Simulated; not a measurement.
# Hg2Sb4S8, PBEsol: a self-consistent calculation at fixed positions

Program: an electronic-structure code (development build), plane waves with its own PAW datasets. The cell is a known structure type with other elements put in, at an estimated volume. It was generated, and needn't be a real material.

## Input

Lengths are in Å, energies in eV and positions fractional. Keys for the starting density, mixing and convergence are left out.

```yaml
crystal:
  lattice:
    - [0.0, 3.980667, 0.0]
    - [6.946557, -1.990333, 0.0]
    - [-0.449992, 1.990333, -12.080588]
  atoms:
    - { symbol: Hg, position: [0.0, 0.0, 0.0] }
    - { symbol: Hg, position: [0.0, 0.5, 0.5] }
    - { symbol: Sb, position: [0.226, 0.0841, 0.6321] }
    - { symbol: Sb, position: [0.774, 0.9159, 0.3679] }
    - { symbol: Sb, position: [0.3499, 0.5619, 0.8621] }
    - { symbol: Sb, position: [0.6501, 0.4381, 0.1379] }
    - { symbol: S, position: [0.6859, 0.307, 0.9352] }
    - { symbol: S, position: [0.3141, 0.693, 0.0648] }
    - { symbol: S, position: [0.9991, 0.8281, 0.8299] }
    - { symbol: S, position: [0.0009, 0.1719, 0.1701] }
    - { symbol: S, position: [0.6244, 0.8208, 0.572] }
    - { symbol: S, position: [0.3756, 0.1792, 0.428] }
    - { symbol: S, position: [0.8432, 0.3621, 0.6757] }
    - { symbol: S, position: [0.1568, 0.6379, 0.3243] }
kpoints:
  mp_grid: { grid: [5, 3, 2], shift: [0.0, 0.0, 0.5] }
magnetization:
  spin_polarized: false
scf:
  occupations: { method: fermi_dirac }
  lower_state_search: "off"
hamiltonian:
  pseudopotentials: { kind: paw }
  xc: pbesol
basis:
  ecutwfc: 420
```

## Result

- Free energy: -60051.0167 eV per cell, -4289.3583 eV per atom (its zero depends on the PAW datasets)
- Energy extrapolated to zero smearing: -60051.0152 eV per cell
- Valence electrons: 148
- k-points at the start of the run: 15
- Spin: not polarised

Electrons near each atom are the smooth valence density's integral over a sphere (radii in Å: Hg 1.40, Sb 1.40, S 1.32). The spheres may overlap, only waves up to 11 Å⁻¹ are summed, and the values aren't ionic charges.

| Atom | Electrons |
|---|---|
| Hg 1 | 18.68 |
| Hg 2 | 18.66 |
| Sb 3 | 12.87 |
| Sb 4 | 12.87 |
| Sb 5 | 12.86 |
| Sb 6 | 12.86 |
| S 7 | 5.22 |
| S 8 | 5.22 |
| S 9 | 5.30 |
| S 10 | 5.30 |
| S 11 | 5.22 |
| S 12 | 5.22 |
| S 13 | 5.26 |
| S 14 | 5.26 |

Long-wave Fourier components of the smooth valence density, as its integral over the cell times exp(-iG·r), in electrons:

| h k l | d, Å | Re | Im |
|---|---|---|---|
| 0 0 1 | 12.081 | -0.21 | 0.00 |
| 0 1 0 | 6.942 | -2.66 | 0.00 |
| 0 1 -1 | 6.118 | 2.16 | 0.00 |
| 0 0 2 | 6.040 | 30.4 | 0.00 |
| 0 1 1 | 5.924 | 4.10 | 0.00 |
| 0 1 -2 | 4.643 | 22.9 | 0.00 |
| 0 1 2 | 4.475 | -16.6 | 0.00 |
| 0 0 3 | 4.027 | -0.36 | 0.00 |
| 1 0 0 | 3.785 | 23.4 | 0.00 |
| 1 -1 1 | 3.785 | 23.4 | 0.00 |
| 1 0 1 | 3.773 | 11.4 | 0.00 |
| 1 -1 0 | 3.773 | 11.4 | 0.00 |
| 0 1 -3 | 3.541 | 46.9 | 0.00 |
| 0 2 0 | 3.471 | 37.8 | 0.00 |

This state isn't known to be the ground state.
